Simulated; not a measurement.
# B4Gd4Co2, PBE: a self-consistent calculation at fixed positions

Program: an electronic-structure code (development build), plane waves with its own PAW datasets. The cell is a known structure type with other elements put in, then strained and with its atoms displaced. It was generated, and needn't be a real material.

## Input

Lengths are in Å, energies in eV and positions fractional. Keys for the starting density, mixing and convergence are left out.

```yaml
crystal:
  lattice:
    - [0.008195, 3.802712, 0.041064]
    - [4.967987, -1.890958, -0.026712]
    - [-0.343121, 1.813734, -8.094854]
  atoms:
    - { symbol: B, position: [0.340494, 0.274472, 0.558099] }
    - { symbol: B, position: [0.643578, 0.750297, 0.441368] }
    - { symbol: Gd, position: [0.169811, 0.280382, 0.905791] }
    - { symbol: Gd, position: [0.791337, 0.722545, 0.105455] }
    - { symbol: Gd, position: [0.992427, 0.660862, 0.678012] }
    - { symbol: Gd, position: [0.982731, 0.313746, 0.323953] }
    - { symbol: Co, position: [0.262485, 0.912247, 0.378769] }
    - { symbol: Co, position: [0.725478, 0.063612, 0.629952] }
    - { symbol: B, position: [0.493774, 0.879961, 0.874543] }
    - { symbol: B, position: [0.490579, 0.12418, 0.126683] }
kpoints:
  mp_grid: { grid: [5, 4, 3], shift: [0.5, 0.0, 0.0] }
magnetization:
  spin_polarized: false
scf:
  occupations: { method: fermi_dirac }
  lower_state_search: "off"
hamiltonian:
  pseudopotentials: { kind: paw }
  xc: pbe
basis:
  ecutwfc: 420
```

## Result

- Free energy: -48178.3842 eV per cell, -4817.8384 eV per atom (its zero depends on the PAW datasets)
- Energy extrapolated to zero smearing: -48176.9375 eV per cell
- Valence electrons: 118
- k-points at the start of the run: 31
- Spin: not polarised

Electrons near each atom are the smooth valence density's integral over a sphere (radii in Å: B 1.15, Gd 1.40, Co 1.39). The spheres may overlap, only waves up to 11 Å⁻¹ are summed, and the values aren't ionic charges.

| Atom | Electrons |
|---|---|
| B 1 | 2.59 |
| B 2 | 2.68 |
| Gd 3 | 16.01 |
| Gd 4 | 15.99 |
| Gd 5 | 16.04 |
| Gd 6 | 16.05 |
| Co 7 | 16.96 |
| Co 8 | 16.92 |
| B 9 | 2.57 |
| B 10 | 2.59 |

Long-wave Fourier components of the smooth valence density, as its integral over the cell times exp(-iG·r), in electrons:

| h k l | d, Å | Re | Im |
|---|---|---|---|
| 0 0 1 | 8.114 | -12.1 | -0.25 |
| 0 1 0 | 4.968 | 11.4 | 1.01 |
| 0 1 -1 | 4.317 | -17.1 | -0.99 |
| 0 1 1 | 4.161 | -11.1 | -2.24 |
| 0 0 2 | 4.057 | -5.18 | -0.36 |
| 1 0 0 | 3.498 | 23.9 | 2.54 |
| 1 -1 0 | 3.469 | -6.36 | 3.46 |
| 1 -1 1 | 3.461 | 21.5 | 0.53 |
| 1 0 1 | 3.447 | -6.29 | 0.90 |
| 0 1 -2 | 3.208 | -15.7 | -0.86 |
| 0 1 2 | 3.080 | 23.9 | -0.14 |
| 1 0 -1 | 3.020 | 3.57 | -0.42 |
| 1 -1 -1 | 2.973 | 30.9 | 2.79 |
| 1 -1 2 | 2.959 | 6.36 | -2.14 |

This state isn't known to be the ground state.
